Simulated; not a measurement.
# Rb2Y2Cd2Se6, r2SCAN: a self-consistent calculation at fixed positions

Program: an electronic-structure code (development build), plane waves with its own PAW datasets. The cell is a known structure type with other elements put in, then strained and with its atoms displaced. It was generated, and needn't be a real material.

## Input

Lengths are in Å, energies in eV and positions fractional. Keys for the starting density, mixing and convergence are left out.

```yaml
crystal:
  lattice:
    - [4.25652, -0.058601, -0.059564]
    - [2.237614, -7.836519, -0.059089]
    - [0.155477, -0.040996, -10.972252]
  atoms:
    - { symbol: Rb, position: [0.723772, 0.525494, 0.753802] }
    - { symbol: Rb, position: [0.249406, 0.491699, 0.258021] }
    - { symbol: "Y", position: [0.982643, 0.989942, 0.998162] }
    - { symbol: "Y", position: [0.998261, 0.004499, 0.494497] }
    - { symbol: Cd, position: [0.490874, 0.086402, 0.748233] }
    - { symbol: Cd, position: [0.544183, 0.913551, 0.253652] }
    - { symbol: Se, position: [0.378041, 0.25598, 0.962429] }
    - { symbol: Se, position: [0.634884, 0.757835, 0.462267] }
    - { symbol: Se, position: [0.652439, 0.757719, 0.041519] }
    - { symbol: Se, position: [0.353279, 0.255231, 0.538849] }
    - { symbol: Se, position: [0.064577, 0.877212, 0.768206] }
    - { symbol: Se, position: [0.946847, 0.122952, 0.23892] }
kpoints:
  mp_grid: { grid: [5, 3, 2], shift: [0.0, 0.5, 0.0] }
magnetization:
  spin_polarized: false
scf:
  occupations: { method: fermi_dirac }
  lower_state_search: "off"
hamiltonian:
  pseudopotentials: { kind: paw }
  xc: r2scan
basis:
  ecutwfc: 500
```

## Result

- Free energy: -63699.0632 eV per cell, -5308.2553 eV per atom (its zero depends on the PAW datasets)
- Energy extrapolated to zero smearing: -63699.0632 eV per cell
- Valence electrons: 176
- k-points at the start of the run: 16
- Spin: not polarised

Electrons near each atom are the smooth valence density's integral over a sphere (radii in Å: Rb 1.40, Y 1.40, Cd 1.40, Se 1.40). The spheres may overlap, only waves up to 11 Å⁻¹ are summed, and the values aren't ionic charges.

| Atom | Electrons |
|---|---|
| Rb 1 | 7.45 |
| Rb 2 | 7.45 |
| Y 3 | 8.84 |
| Y 4 | 8.69 |
| Cd 5 | 18.77 |
| Cd 6 | 18.82 |
| Se 7 | 15.03 |
| Se 8 | 15.09 |
| Se 9 | 15.12 |
| Se 10 | 15.06 |
| Se 11 | 15.18 |
| Se 12 | 15.14 |

Long-wave Fourier components of the smooth valence density, as its integral over the cell times exp(-iG·r), in electrons:

| h k l | d, Å | Re | Im |
|---|---|---|---|
| 0 0 1 | 10.969 | 1.99 | -0.54 |
| 0 1 0 | 7.805 | 57.4 | 1.08 |
| 0 1 1 | 6.380 | 12.5 | 0.29 |
| 0 1 -1 | 6.339 | -9.42 | 1.83 |
| 0 0 2 | 5.484 | -9.26 | 2.67 |
| 0 1 2 | 4.502 | -23.5 | 0.44 |
| 0 1 -2 | 4.473 | -16.3 | -1.45 |
| 1 1 0 | 4.133 | -31.9 | 6.30 |
| 1 0 0 | 4.076 | -27.2 | 4.35 |
| 1 1 1 | 3.905 | -14.8 | 6.10 |
| 0 2 0 | 3.902 | -11.4 | 3.59 |
| 1 0 1 | 3.852 | 15.1 | 0.60 |
| 1 1 -1 | 3.831 | 21.2 | 1.13 |
| 1 0 -1 | 3.790 | -10.5 | 4.82 |

This state isn't known to be the ground state.
